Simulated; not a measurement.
# AlY, a composed functional: a self-consistent calculation at fixed positions

Program: an electronic-structure code (development build), plane waves with its own PAW datasets. The cell is a known structure type with other elements put in, at an estimated volume. It was generated, and needn't be a real material.

## Input

Lengths are in Å, energies in eV and positions fractional. Keys for the starting density, mixing and convergence are left out.

```yaml
crystal:
  lattice:
    - [3.621686, 0.0, 0.0]
    - [0.0, 3.621686, 0.0]
    - [0.0, 0.0, 3.621686]
  atoms:
    - { symbol: Al, position: [0.0, 0.0, 0.0] }
    - { symbol: "Y", position: [0.5, 0.5, 0.5] }
kpoints:
  mp_grid: { grid: [5, 5, 5], shift: [0.5, 0.5, 0.5] }
magnetization:
  spin_polarized: false
scf:
  occupations: { method: gaussian, width: 0.0102 }
  lower_state_search: "off"
hamiltonian:
  pseudopotentials: { kind: paw }
  xc:
    exchange: { pbe: { weight: 1.0, kappa: 0.639, mu: 0.257 } }
    correlation: pbesol
basis:
  ecutwfc: 420
```

## Result

- Free energy: -4418.0888 eV per cell, -2209.0444 eV per atom (its zero depends on the PAW datasets)
- Energy extrapolated to zero smearing: -4418.0886 eV per cell
- Valence electrons: 14
- k-points at the start of the run: 10
- Spin: not polarised

Electrons near each atom are the smooth valence density's integral over a sphere (radii in Å: Al 1.40, Y 1.40). The spheres may overlap, only waves up to 11 Å⁻¹ are summed, and the values aren't ionic charges.

| Atom | Electrons |
|---|---|
| Al 1 | 1.99 |
| Y 2 | 8.93 |

Long-wave Fourier components of the smooth valence density, as its integral over the cell times exp(-iG·r), in electrons:

| h k l | d, Å | Re | Im |
|---|---|---|---|
| 0 0 1 | 3.622 | -5.38 | 0.00 |
| 0 1 0 | 3.622 | -5.38 | 0.00 |
| 1 0 0 | 3.622 | -5.38 | 0.00 |
| 0 1 1 | 2.561 | 4.42 | 0.00 |
| 0 1 -1 | 2.561 | 4.42 | 0.00 |
| 1 0 1 | 2.561 | 4.42 | 0.00 |
| 1 0 -1 | 2.561 | 4.42 | 0.00 |
| 1 1 0 | 2.561 | 4.42 | 0.00 |
| 1 -1 0 | 2.561 | 4.42 | 0.00 |
| 1 1 1 | 2.091 | -3.29 | 0.00 |
| 1 1 -1 | 2.091 | -3.29 | 0.00 |
| 1 -1 1 | 2.091 | -3.29 | 0.00 |
| 1 -1 -1 | 2.091 | -3.29 | 0.00 |
| 0 0 2 | 1.811 | 2.23 | 0.00 |

This state isn't known to be the ground state.
